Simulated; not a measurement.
# TmPb3, r2SCAN: a self-consistent calculation at fixed positions

Program: an electronic-structure code (development build), plane waves with its own PAW datasets. The cell is a known structure type with other elements put in, at an estimated volume. It was generated, and needn't be a real material.

## Input

Lengths are in Å, energies in eV and positions fractional. Keys for the starting density, mixing and convergence are left out.

```yaml
crystal:
  lattice:
    - [4.968866, 0.0, 0.0]
    - [0.0, 4.968866, 0.0]
    - [0.0, 0.0, 4.968866]
  atoms:
    - { symbol: Tm, position: [0.0, 0.0, 0.0] }
    - { symbol: Pb, position: [0.0, 0.5, 0.5] }
    - { symbol: Pb, position: [0.5, 0.0, 0.5] }
    - { symbol: Pb, position: [0.5, 0.5, 0.0] }
kpoints:
  mp_grid: { grid: [4, 4, 4], shift: [0.5, 0.5, 0.5] }
magnetization:
  spin_polarized: false
scf:
  occupations: { method: fermi_dirac }
hamiltonian:
  pseudopotentials: { kind: paw }
  xc: r2scan
basis:
  ecutwfc: 500
```

## Result

- Free energy: -48686.2946 eV per cell, -12171.5736 eV per atom (its zero depends on the PAW datasets)
- Energy extrapolated to zero smearing: -48686.1455 eV per cell
- Valence electrons: 65
- k-points at the start of the run: 32 (the crystal's symmetry wasn't imposed)
- Spin: not polarised

Electrons near each atom are the smooth valence density's integral over a sphere (radii in Å: Tm 1.40, Pb 1.40). The spheres may overlap, only waves up to 11 Å⁻¹ are summed, and the values aren't ionic charges.

| Atom | Electrons |
|---|---|
| Tm 1 | 20.79 |
| Pb 2 | 12.01 |
| Pb 3 | 12.01 |
| Pb 4 | 12.01 |

Long-wave Fourier components of the smooth valence density, as its integral over the cell times exp(-iG·r), in electrons:

| h k l | d, Å | Re | Im |
|---|---|---|---|
| 0 0 1 | 4.969 | 8.61 | 0.00 |
| 0 1 0 | 4.969 | 8.61 | 0.00 |
| 1 0 0 | 4.969 | 8.61 | 0.00 |
| 0 1 1 | 3.514 | 8.36 | 0.00 |
| 0 1 -1 | 3.514 | 8.36 | 0.00 |
| 1 0 1 | 3.514 | 8.36 | 0.00 |
| 1 0 -1 | 3.514 | 8.36 | 0.00 |
| 1 1 0 | 3.514 | 8.36 | 0.00 |
| 1 -1 0 | 3.514 | 8.36 | 0.00 |
| 1 1 1 | 2.869 | 36.7 | 0.00 |
| 1 1 -1 | 2.869 | 36.7 | 0.00 |
| 1 -1 1 | 2.869 | 36.7 | 0.00 |
| 1 -1 -1 | 2.869 | 36.7 | 0.00 |
| 0 0 2 | 2.484 | 31.9 | 0.00 |

This state isn't known to be the ground state.
